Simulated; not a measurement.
# Cu2O6C2H4, a composed functional: a self-consistent calculation at fixed positions

Program: an electronic-structure code (development build), plane waves with its own PAW datasets. The cell is disordered. It was generated, and needn't be a real material.

## Input

Lengths are in Å, energies in eV and positions fractional. Keys for the starting density, mixing and convergence are left out.

```yaml
crystal:
  lattice:
    - [5.253408, -0.692387, 0.38644]
    - [-0.258546, 5.346701, -0.345745]
    - [1.302981, 0.575172, 5.189103]
  atoms:
    - { symbol: Cu, position: [0.267748, 0.138603, 0.815407] }
    - { symbol: Cu, position: [0.779091, 0.922764, 0.600669] }
    - { symbol: O, position: [0.101043, 0.362444, 0.479236] }
    - { symbol: O, position: [0.673253, 0.752624, 0.136797] }
    - { symbol: O, position: [0.290609, 0.97217, 0.364771] }
    - { symbol: O, position: [0.362381, 0.64424, 0.974616] }
    - { symbol: O, position: [0.898195, 0.239973, 0.195279] }
    - { symbol: O, position: [0.093311, 0.660904, 0.71435] }
    - { symbol: C, position: [0.712966, 0.439, 0.501861] }
    - { symbol: C, position: [0.748687, 0.34833, 0.891343] }
    - { symbol: H, position: [0.998609, 0.566633, 0.055484] }
    - { symbol: H, position: [0.408405, 0.573131, 0.610688] }
    - { symbol: H, position: [0.355597, 0.362418, 0.174478] }
    - { symbol: H, position: [0.34152, 0.651624, 0.360537] }
kpoints:
  mp_grid: { grid: [4, 4, 4], shift: [0.5, 0.0, 0.5] }
magnetization:
  spin_polarized: false
scf:
  occupations: { method: cold, width: 0.082 }
  lower_state_search: "off"
hamiltonian:
  pseudopotentials: { kind: paw }
  xc: { exchange: { rpbe: 0.35, slater: 0.65 }, correlation: lyp }
basis:
  ecutwfc: 420
```

## Result

- Free energy: -16965.8944 eV per cell, -1211.8496 eV per atom (its zero depends on the PAW datasets)
- Energy extrapolated to zero smearing: -16965.8944 eV per cell
- Valence electrons: 86
- k-points at the start of the run: 32
- Spin: not polarised

Electrons near each atom are the smooth valence density's integral over a sphere (radii in Å: Cu 1.40, O 0.95, C 1.06, H 0.66). The spheres may overlap, only waves up to 11 Å⁻¹ are summed, and the values aren't ionic charges.

| Atom | Electrons |
|---|---|
| Cu 1 | 17.82 |
| Cu 2 | 17.81 |
| O 3 | 5.27 |
| O 4 | 5.19 |
| O 5 | 5.22 |
| O 6 | 5.23 |
| O 7 | 5.26 |
| O 8 | 5.25 |
| C 9 | 2.96 |
| C 10 | 2.92 |
| H 11 | 0.36 |
| H 12 | 0.41 |
| H 13 | 0.36 |
| H 14 | 0.38 |

Long-wave Fourier components of the smooth valence density, as its integral over the cell times exp(-iG·r), in electrons:

| h k l | d, Å | Re | Im |
|---|---|---|---|
| 0 1 0 | 5.252 | 15.2 | -2.48 |
| 0 0 1 | 5.119 | -7.10 | 18.7 |
| 1 0 0 | 4.972 | 5.33 | -3.13 |
| 1 0 1 | 4.283 | -0.52 | -10.4 |
| 1 -1 0 | 4.038 | 12.2 | 7.35 |
| 0 1 1 | 3.847 | -5.73 | 5.99 |
| 0 1 -1 | 3.507 | -10.6 | -14.5 |
| 1 -1 1 | 3.487 | 6.53 | 2.90 |
| 1 1 0 | 3.295 | -14.6 | -3.05 |
| 1 1 1 | 3.174 | -7.23 | -23.7 |
| 1 0 -1 | 3.120 | -15.8 | -13.3 |
| 1 -1 -1 | 2.927 | -8.61 | -17.6 |
| 1 0 2 | 2.627 | 27.6 | 4.51 |
| 0 2 0 | 2.626 | -0.88 | -2.42 |

This state isn't known to be the ground state.
